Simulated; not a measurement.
# P2K2, a composed functional: a self-consistent calculation at fixed positions

Program: an electronic-structure code (development build), plane waves with its own PAW datasets. The cell is a known structure type with other elements put in, at an estimated volume. It was generated, and needn't be a real material.

## Input

Lengths are in Å, energies in eV and positions fractional. Keys for the starting density, mixing and convergence are left out.

```yaml
crystal:
  lattice:
    - [4.645483, 0.0, 0.0]
    - [2.322741, -5.732382, 0.0]
    - [0.0, 0.0, -4.18481]
  atoms:
    - { symbol: P, position: [0.413, 0.174, 0.75] }
    - { symbol: P, position: [0.587, 0.826, 0.25] }
    - { symbol: K, position: [0.142, 0.716, 0.75] }
    - { symbol: K, position: [0.858, 0.284, 0.25] }
kpoints:
  mp_grid: { grid: [4, 3, 4], shift: [0.5, 0.5, 0.0] }
magnetization:
  spin_polarized: false
scf:
  occupations: { method: fermi_dirac }
  lower_state_search: "off"
hamiltonian:
  pseudopotentials: { kind: paw }
  xc:
    exchange: { pbe: { weight: 1.0, kappa: 0.554, mu: 0.184 } }
    correlation: lyp
basis:
  ecutwfc: 420
```

## Result

- Free energy: -4551.8531 eV per cell, -1137.9633 eV per atom (its zero depends on the PAW datasets)
- Energy extrapolated to zero smearing: -4551.8205 eV per cell
- Valence electrons: 28
- k-points at the start of the run: 18
- Spin: not polarised

Electrons near each atom are the smooth valence density's integral over a sphere (radii in Å: P 1.39, K 1.40). The spheres may overlap, only waves up to 11 Å⁻¹ are summed, and the values aren't ionic charges.

| Atom | Electrons |
|---|---|
| P 1 | 4.10 |
| P 2 | 4.10 |
| K 3 | 7.89 |
| K 4 | 7.89 |

Long-wave Fourier components of the smooth valence density, as its integral over the cell times exp(-iG·r), in electrons:

| h k l | d, Å | Re | Im |
|---|---|---|---|
| 0 1 0 | 5.732 | 0.52 | 0.00 |
| 1 0 0 | 4.306 | 3.01 | 0.00 |
| 1 1 0 | 4.306 | 3.01 | 0.00 |
| 0 1 1 | 3.380 | -6.70 | 0.00 |
| 0 1 -1 | 3.380 | 6.70 | 0.00 |
| 1 0 1 | 3.001 | 9.71 | 0.00 |
| 1 0 -1 | 3.001 | -9.71 | 0.00 |
| 1 1 1 | 3.001 | -9.71 | 0.00 |
| 1 1 -1 | 3.001 | 9.71 | 0.00 |
| 1 2 0 | 2.951 | -8.68 | 0.00 |
| 1 -1 0 | 2.951 | -8.68 | 0.00 |
| 0 2 0 | 2.866 | -10.8 | 0.00 |
| 1 2 1 | 2.412 | -5.28 | 0.00 |
| 1 2 -1 | 2.412 | 5.28 | 0.00 |

This state isn't known to be the ground state.
